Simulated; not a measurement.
# Ag2Te4GaCl, r2SCANh: a self-consistent calculation at fixed positions

Program: an electronic-structure code (development build), plane waves with its own PAW datasets. The cell is a crystal's, with a point defect. It was generated, and needn't be a real material.

## Input

Lengths are in Å, energies in eV and positions fractional. Keys for the starting density, mixing and convergence are left out.

```yaml
crystal:
  lattice:
    - [0.035044, 6.496517, -0.038557]
    - [6.441492, 0.035044, -0.060813]
    - [3.296005, 3.302388, -6.124664]
  atoms:
    - { symbol: Ag, position: [0.998585, 0.969115, 0.005174] }
    - { symbol: Ag, position: [0.782717, 0.279092, 0.435855] }
    - { symbol: Te, position: [0.38811, 0.414868, 0.696726] }
    - { symbol: Te, position: [0.649752, 0.178715, 0.253525] }
    - { symbol: Te, position: [0.878821, 0.873777, 0.745274] }
    - { symbol: Te, position: [0.164569, 0.592669, 0.254371] }
    - { symbol: Ga, position: [0.537964, 0.496246, 0.99932] }
    - { symbol: Cl, position: [0.202689, 0.728461, 0.45769] }
kpoints:
  mp_grid: { grid: [2, 2, 2], shift: [0, 0, 0] }
magnetization:
  spin_polarized: false
scf:
  occupations: { method: fermi_dirac }
hamiltonian:
  pseudopotentials: { kind: paw }
  xc: r2scanh
total_charge: -1
basis:
  ecutwfc: 500
```

## Result

The hybrid ran on the mesh above. Its free energy and density were then corrected to a 3×3×3 mesh, by adding the change that an r2SCAN run showed between the two meshes.

- Free energy: -48050.1542 eV per cell, -6006.2693 eV per atom (its zero depends on the PAW datasets)
- Valence electrons: 123
- k-points at the start of the run: 8
- Spin: not polarised

Electrons near each atom are the smooth valence density's integral over a sphere (radii in Å: Ag 1.40, Te 1.40, Ga 1.40, Cl 1.28). The spheres may overlap, only waves up to 11 Å⁻¹ are summed, and the values aren't ionic charges.

| Atom | Electrons |
|---|---|
| Ag 1 | 18.00 |
| Ag 2 | 18.45 |
| Te 3 | 14.07 |
| Te 4 | 14.47 |
| Te 5 | 14.19 |
| Te 6 | 14.36 |
| Ga 7 | 12.01 |
| Cl 8 | 6.41 |

Long-wave Fourier components of the smooth valence density, as its integral over the cell times exp(-iG·r), in electrons:

| h k l | d, Å | Re | Im |
|---|---|---|---|
| 0 0 1 | 6.074 | 1.78 | -9.33 |
| 1 0 1 | 5.757 | 7.39 | -5.55 |
| 0 1 1 | 5.735 | -0.56 | 19.4 |
| 1 0 0 | 5.700 | 9.07 | 13.8 |
| 0 1 0 | 5.646 | -6.21 | -9.96 |
| 1 1 1 | 4.598 | 4.66 | -10.3 |
| 1 -1 0 | 4.549 | 6.43 | -1.38 |
| 1 1 2 | 3.705 | 37.0 | -32.6 |
| 1 -1 -1 | 3.650 | 36.3 | -53.4 |
| 1 -1 1 | 3.632 | 38.5 | 42.3 |
| 1 1 0 | 3.628 | 49.9 | 38.6 |
| 0 1 2 | 3.458 | 10.8 | -1.11 |
| 1 0 2 | 3.455 | -4.43 | 13.2 |
| 1 0 -1 | 3.418 | 0.12 | -3.16 |

This state isn't known to be the ground state.
